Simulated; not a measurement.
# P2Ba3O8, r2SCAN: a self-consistent calculation at fixed positions

Program: an electronic-structure code (development build), plane waves with its own PAW datasets. The cell is strained, with displaced atoms. It was generated, and needn't be a real material.

## Input

Lengths are in Å, energies in eV and positions fractional. Keys for the starting density, mixing and convergence are left out.

```yaml
crystal:
  lattice:
    - [5.525406, -0.100875, -0.02611]
    - [-2.850063, 4.872925, 0.081347]
    - [-2.824438, 1.756437, 7.039427]
  atoms:
    - { symbol: P, position: [0.40641, 0.585242, 0.220255] }
    - { symbol: P, position: [0.584527, 0.411749, 0.779094] }
    - { symbol: Ba, position: [0.996125, 0.991624, 0.001827] }
    - { symbol: Ba, position: [0.207148, 0.788159, 0.624683] }
    - { symbol: Ba, position: [0.792286, 0.211359, 0.379298] }
    - { symbol: O, position: [0.339866, 0.653709, 0.010891] }
    - { symbol: O, position: [0.660401, 0.325239, 0.998867] }
    - { symbol: O, position: [0.282871, 0.720587, 0.298027] }
    - { symbol: O, position: [0.285092, 0.264871, 0.301943] }
    - { symbol: O, position: [0.723558, 0.712248, 0.292096] }
    - { symbol: O, position: [0.720771, 0.288242, 0.698769] }
    - { symbol: O, position: [0.273603, 0.296465, 0.707538] }
    - { symbol: O, position: [0.71238, 0.739724, 0.709751] }
kpoints:
  mp_grid: { grid: [4, 4, 3], shift: [0.0, 0.0, 0.5] }
magnetization:
  spin_polarized: false
scf:
  occupations: { method: cold, width: 0.0181 }
  lower_state_search: "off"
hamiltonian:
  pseudopotentials: { kind: paw }
  xc: r2scan
basis:
  ecutwfc: 500
```

## Result

- Free energy: -23979.6745 eV per cell, -1844.5903 eV per atom (its zero depends on the PAW datasets)
- Energy extrapolated to zero smearing: -23979.6745 eV per cell
- Valence electrons: 88
- k-points at the start of the run: 26
- Spin: not polarised

Electrons near each atom are the smooth valence density's integral over a sphere (radii in Å: P 1.39, Ba 1.40, O 0.95). The spheres may overlap, only waves up to 11 Å⁻¹ are summed, and the values aren't ionic charges.

| Atom | Electrons |
|---|---|
| P 1 | 10.40 |
| P 2 | 9.94 |
| Ba 3 | 7.37 |
| Ba 4 | 7.37 |
| Ba 5 | 7.37 |
| O 6 | 5.99 |
| O 7 | 5.91 |
| O 8 | 5.86 |
| O 9 | 5.97 |
| O 10 | 6.02 |
| O 11 | 5.84 |
| O 12 | 6.04 |
| O 13 | 5.95 |

Long-wave Fourier components of the smooth valence density, as the integral over the cell of the density times exp(-iG·r), in electrons:

| h k l | d, Å | Re | Im |
|---|---|---|---|
| 0 0 1 | 7.001 | -0.25 | -0.26 |
| 1 -1 -1 | 4.765 | -4.66 | -0.08 |
| 0 1 0 | 4.668 | -7.68 | 0.06 |
| 1 0 0 | 4.610 | -7.85 | 0.02 |
| 0 1 1 | 4.427 | 4.30 | 0.22 |
| 1 -1 0 | 4.380 | 4.82 | 0.68 |
| 1 0 -1 | 4.294 | 4.14 | 0.12 |
| 1 -1 -2 | 3.609 | -7.96 | -1.17 |
| 1 0 1 | 3.521 | -7.10 | 0.47 |
| 0 1 -1 | 3.502 | -6.68 | 0.59 |
| 0 0 2 | 3.501 | -14.0 | -0.29 |
| 0 1 2 | 3.211 | 10.0 | -0.47 |
| 1 -1 1 | 3.147 | 8.95 | 0.31 |
| 1 0 -2 | 3.128 | 8.52 | 0.07 |

This state isn't known to be the ground state.
